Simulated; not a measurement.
# Sn2ZnNa6, a composed functional: a self-consistent calculation at fixed positions

Program: an electronic-structure code (development build), plane waves with its own PAW datasets. The cell matches entry 4101591 of the Crystallography Open Database, at 1.034 times its volume per atom.

## Input

Lengths are in Å, energies in eV and positions fractional. Keys for the starting density, mixing and convergence are left out.

```yaml
crystal:
  lattice:
    - [0.0, 5.534206, 0.0]
    - [5.094568, -2.767103, 0.0]
    - [1.322363, 0.0, -9.326391]
  atoms:
    - { symbol: Sn, position: [0.14474, 0.28948, 0.75097] }
    - { symbol: Sn, position: [0.85526, 0.71052, 0.24903] }
    - { symbol: Zn, position: [0.0, 0.0, 0.0] }
    - { symbol: Na, position: [0.4703, 0.9406, 0.7247] }
    - { symbol: Na, position: [0.5297, 0.0594, 0.2753] }
    - { symbol: Na, position: [0.2926, 0.5852, 0.0705] }
    - { symbol: Na, position: [0.7074, 0.4148, 0.9295] }
    - { symbol: Na, position: [0.1736, 0.3472, 0.4092] }
    - { symbol: Na, position: [0.8264, 0.6528, 0.5908] }
kpoints:
  mp_grid: { grid: [4, 4, 2], shift: [0.0, 0.0, 0.0] }
magnetization:
  spin_polarized: false
scf:
  occupations: { method: fermi_dirac }
  lower_state_search: "off"
hamiltonian:
  pseudopotentials: { kind: paw }
  xc: { exchange: b88, correlation: pbe }
basis:
  ecutwfc: 420
```

## Result

- Free energy: -24348.8725 eV per cell, -2705.4303 eV per atom (its zero depends on the PAW datasets)
- Energy extrapolated to zero smearing: -24348.8474 eV per cell
- Valence electrons: 94
- k-points at the start of the run: 14
- Spin: not polarised

Electrons near each atom are the smooth valence density's integral over a sphere (radii in Å: Sn 1.40, Zn 1.40, Na 1.40). The spheres may overlap, only waves up to 11 Å⁻¹ are summed, and the values aren't ionic charges.

| Atom | Electrons |
|---|---|
| Sn 1 | 12.28 |
| Sn 2 | 12.28 |
| Zn 3 | 11.17 |
| Na 4 | 8.23 |
| Na 5 | 8.23 |
| Na 6 | 8.25 |
| Na 7 | 8.25 |
| Na 8 | 8.22 |
| Na 9 | 8.22 |

Long-wave Fourier components of the smooth valence density, as its integral over the cell times exp(-iG·r), in electrons:

| h k l | d, Å | Re | Im |
|---|---|---|---|
| 0 0 1 | 9.326 | 10.0 | 0.00 |
| 0 1 0 | 5.044 | -3.09 | 0.00 |
| 1 0 0 | 4.852 | 12.0 | 0.00 |
| 1 -1 0 | 4.852 | 12.0 | 0.00 |
| 0 1 1 | 4.723 | 15.9 | 0.00 |
| 0 0 2 | 4.663 | -10.5 | 0.00 |
| 1 0 1 | 4.429 | 9.17 | 0.00 |
| 1 -1 -1 | 4.429 | 9.17 | 0.00 |
| 0 1 -1 | 4.197 | -8.39 | 0.00 |
| 1 0 -1 | 4.190 | -3.06 | 0.00 |
| 1 -1 1 | 4.190 | -3.06 | 0.00 |
| 0 1 2 | 3.692 | 8.24 | 0.00 |
| 1 0 2 | 3.482 | 11.5 | 0.00 |
| 1 -1 -2 | 3.482 | 11.5 | 0.00 |

This state isn't known to be the ground state.
